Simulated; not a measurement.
# Au2Sr2Sb2, PBE: a self-consistent calculation at fixed positions

Program: an electronic-structure code (development build), plane waves with its own PAW datasets. The cell matches entry 1510286 of the Crystallography Open Database, at 0.996 times its volume per atom.

## Input

Lengths are in Å, energies in eV and positions fractional. Keys for the starting density, mixing and convergence are left out.

```yaml
crystal:
  lattice:
    - [2.332944, 4.040777, 0.0]
    - [-2.332944, 4.040777, 0.0]
    - [0.0, 0.0, 8.684624]
  atoms:
    - { symbol: Au, position: [0.0, 0.0, 0.0] }
    - { symbol: Au, position: [0.0, 0.0, 0.5] }
    - { symbol: Sr, position: [0.3333, 0.3334, 0.25] }
    - { symbol: Sr, position: [0.6666, 0.6667, 0.75] }
    - { symbol: Sb, position: [0.3333, 0.3334, 0.75] }
    - { symbol: Sb, position: [0.6666, 0.6667, 0.25] }
kpoints:
  mp_grid: { grid: [5, 5, 2], shift: [0.0, 0.0, 0.0] }
magnetization:
  spin_polarized: false
scf:
  occupations: { method: fermi_dirac }
  lower_state_search: "off"
hamiltonian:
  pseudopotentials: { kind: paw }
  xc: pbe
basis:
  ecutwfc: 420
```

## Result

- Free energy: -46353.8575 eV per cell, -7725.6429 eV per atom (its zero depends on the PAW datasets)
- Energy extrapolated to zero smearing: -46353.7982 eV per cell
- Valence electrons: 88
- k-points at the start of the run: 18
- Spin: not polarised

Electrons near each atom are the smooth valence density's integral over a sphere (radii in Å: Au 1.40, Sr 1.40, Sb 1.40). The spheres may overlap, only waves up to 11 Å⁻¹ are summed, and the values aren't ionic charges.

| Atom | Electrons |
|---|---|
| Au 1 | 17.67 |
| Au 2 | 17.67 |
| Sr 3 | 8.36 |
| Sr 4 | 8.36 |
| Sb 5 | 13.29 |
| Sb 6 | 13.29 |

Long-wave Fourier components of the smooth valence density, as its integral over the cell times exp(-iG·r), in electrons:

| h k l | d, Å | Re | Im |
|---|---|---|---|
| 0 0 2 | 4.342 | -6.14 | 0.00 |
| 0 1 0 | 4.041 | 11.8 | 0.01 |
| 1 0 0 | 4.041 | 11.8 | -0.01 |
| 1 1 0 | 4.041 | 11.8 | 0.00 |
| 0 1 1 | 3.664 | 8.03 | 0.00 |
| 0 1 -1 | 3.664 | -8.03 | 0.00 |
| 1 0 1 | 3.664 | 8.03 | 0.00 |
| 1 0 -1 | 3.664 | -8.03 | 0.00 |
| 1 1 1 | 3.664 | -8.03 | 0.00 |
| 1 1 -1 | 3.664 | 8.03 | 0.00 |
| 0 1 2 | 2.958 | 36.5 | 0.00 |
| 0 1 -2 | 2.958 | 36.5 | 0.00 |
| 1 0 2 | 2.958 | 36.5 | 0.00 |
| 1 0 -2 | 2.958 | 36.5 | 0.00 |

This state isn't known to be the ground state.
